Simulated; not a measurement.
# OH2, a composed functional: a self-consistent calculation at fixed positions

Program: an electronic-structure code (development build), plane waves with its own PAW datasets. The system is an isolated atom, molecule or cluster in a periodic box.

## Input

Lengths are in Å, energies in eV and positions fractional. Keys for the starting density, mixing and convergence are left out.

```yaml
crystal:
  lattice:
    - [11.116011, 0.0, 0.0]
    - [0.0, 10.377266, 0.0]
    - [0.0, 0.0, 10.605021]
  atoms:
    - { symbol: O, position: [0.503001777, 0.471662793, 0.538466738] }
    - { symbol: H, position: [0.440317118, 0.489032725, 0.461533262] }
    - { symbol: H, position: [0.559682882, 0.528337207, 0.529174019] }
kpoints:
  mp_grid: { grid: [1, 1, 1], shift: [0.0, 0.0, 0.0] }
magnetization:
  spin_polarized: false
scf:
  occupations: { method: fixed }
  lower_state_search: "off"
hamiltonian:
  pseudopotentials: { kind: paw }
  xc: { exchange: r2scan, correlation: pbe }
basis:
  ecutwfc: 500
```

## Result

- Free energy: -599.9480 eV per cell, -199.9827 eV per atom (its zero depends on the PAW datasets)
- Valence electrons: 8
- k-points at the start of the run: 1
- Spin: not polarised

Electrons near each atom are the smooth valence density's integral over a sphere (radii in Å: O 0.95, H 0.66). The spheres may overlap, only waves up to 11 Å⁻¹ are summed, and the values aren't ionic charges.

| Atom | Electrons |
|---|---|
| O 1 | 5.99 |
| H 2 | 0.79 |
| H 3 | 1.36 |

Long-wave Fourier components of the smooth valence density, as its integral over the cell times exp(-iG·r), in electrons:

| h k l | d, Å | Re | Im |
|---|---|---|---|
| 1 0 0 | 11.116 | -7.70 | 0.11 |
| 0 0 1 | 10.605 | -7.53 | 1.50 |
| 0 1 0 | 10.377 | -7.62 | -1.07 |
| 1 0 1 | 7.673 | 7.16 | -1.57 |
| 1 0 -1 | 7.673 | 7.35 | 1.35 |
| 1 1 0 | 7.586 | 7.32 | 0.94 |
| 1 -1 0 | 7.586 | 7.35 | -1.15 |
| 0 1 1 | 7.417 | 7.41 | -0.42 |
| 0 1 -1 | 7.417 | 6.95 | 2.43 |
| 1 1 1 | 6.170 | -7.03 | 0.51 |
| 1 1 -1 | 6.170 | -6.77 | -2.27 |
| 1 -1 1 | 6.170 | -6.61 | 2.47 |
| 1 -1 -1 | 6.170 | -7.23 | -0.30 |
| 2 0 0 | 5.558 | 6.87 | -0.21 |

This state isn't known to be the ground state.
